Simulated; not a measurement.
# Rb2F6Ge, r2SCAN: a self-consistent calculation at fixed positions

Program: an electronic-structure code (development build), plane waves with its own PAW datasets. The cell is strained, with displaced atoms. It was generated, and needn't be a real material.

## Input

Lengths are in Å, energies in eV and positions fractional. Keys for the starting density, mixing and convergence are left out.

```yaml
crystal:
  lattice:
    - [5.725395, -0.012041, -0.021824]
    - [-2.873125, 5.006578, 0.027154]
    - [-0.017962, 0.015436, 4.758713]
  atoms:
    - { symbol: Rb, position: [0.312561, 0.68849, 0.668524] }
    - { symbol: Rb, position: [0.665782, 0.314466, 0.314698] }
    - { symbol: F, position: [0.132545, 0.840002, 0.187218] }
    - { symbol: F, position: [0.14262, 0.344254, 0.230012] }
    - { symbol: F, position: [0.715363, 0.829841, 0.245042] }
    - { symbol: F, position: [0.873406, 0.177934, 0.775351] }
    - { symbol: F, position: [0.25111, 0.095695, 0.774944] }
    - { symbol: F, position: [0.892322, 0.726352, 0.777676] }
    - { symbol: Ge, position: [0.955971, 0.989042, 0.04884] }
kpoints:
  mp_grid: { grid: [4, 4, 4], shift: [0.5, 0.5, 0.0] }
magnetization:
  spin_polarized: false
scf:
  occupations: { method: fermi_dirac, width: 0.0237 }
  lower_state_search: "off"
hamiltonian:
  pseudopotentials: { kind: paw }
  xc: r2scan
basis:
  ecutwfc: 500
```

## Result

- Free energy: -15723.6461 eV per cell, -1747.0718 eV per atom (its zero depends on the PAW datasets)
- Energy extrapolated to zero smearing: -15723.6461 eV per cell
- Valence electrons: 74
- k-points at the start of the run: 32
- Spin: not polarised

Electrons near each atom are the smooth valence density's integral over a sphere (radii in Å: Rb 1.40, F 0.96, Ge 1.40). The spheres may overlap, only waves up to 11 Å⁻¹ are summed, and the values aren't ionic charges.

| Atom | Electrons |
|---|---|
| Rb 1 | 7.50 |
| Rb 2 | 7.48 |
| F 3 | 6.82 |
| F 4 | 6.72 |
| F 5 | 6.97 |
| F 6 | 6.73 |
| F 7 | 6.76 |
| F 8 | 6.78 |
| Ge 9 | 15.61 |

Long-wave Fourier components of the smooth valence density, as its integral over the cell times exp(-iG·r), in electrons:

| h k l | d, Å | Re | Im |
|---|---|---|---|
| 0 1 0 | 5.000 | 16.7 | 3.45 |
| 1 -1 0 | 4.978 | 12.7 | 0.91 |
| 1 0 0 | 4.960 | 22.0 | 1.25 |
| 0 0 1 | 4.758 | 11.8 | -3.17 |
| 0 1 1 | 3.458 | 12.8 | 2.47 |
| 1 -1 -1 | 3.457 | 10.1 | 3.42 |
| 1 0 -1 | 3.439 | 10.6 | 1.31 |
| 0 1 -1 | 3.436 | 13.3 | 0.12 |
| 1 0 1 | 3.428 | 18.2 | 1.66 |
| 1 -1 1 | 3.423 | 15.2 | -4.06 |
| 1 -2 0 | 2.886 | 5.97 | -6.46 |
| 1 1 0 | 2.876 | 9.30 | 3.10 |
| 2 -1 0 | 2.863 | 7.22 | 5.39 |
| 0 2 0 | 2.500 | -8.59 | 4.53 |

This state isn't known to be the ground state.
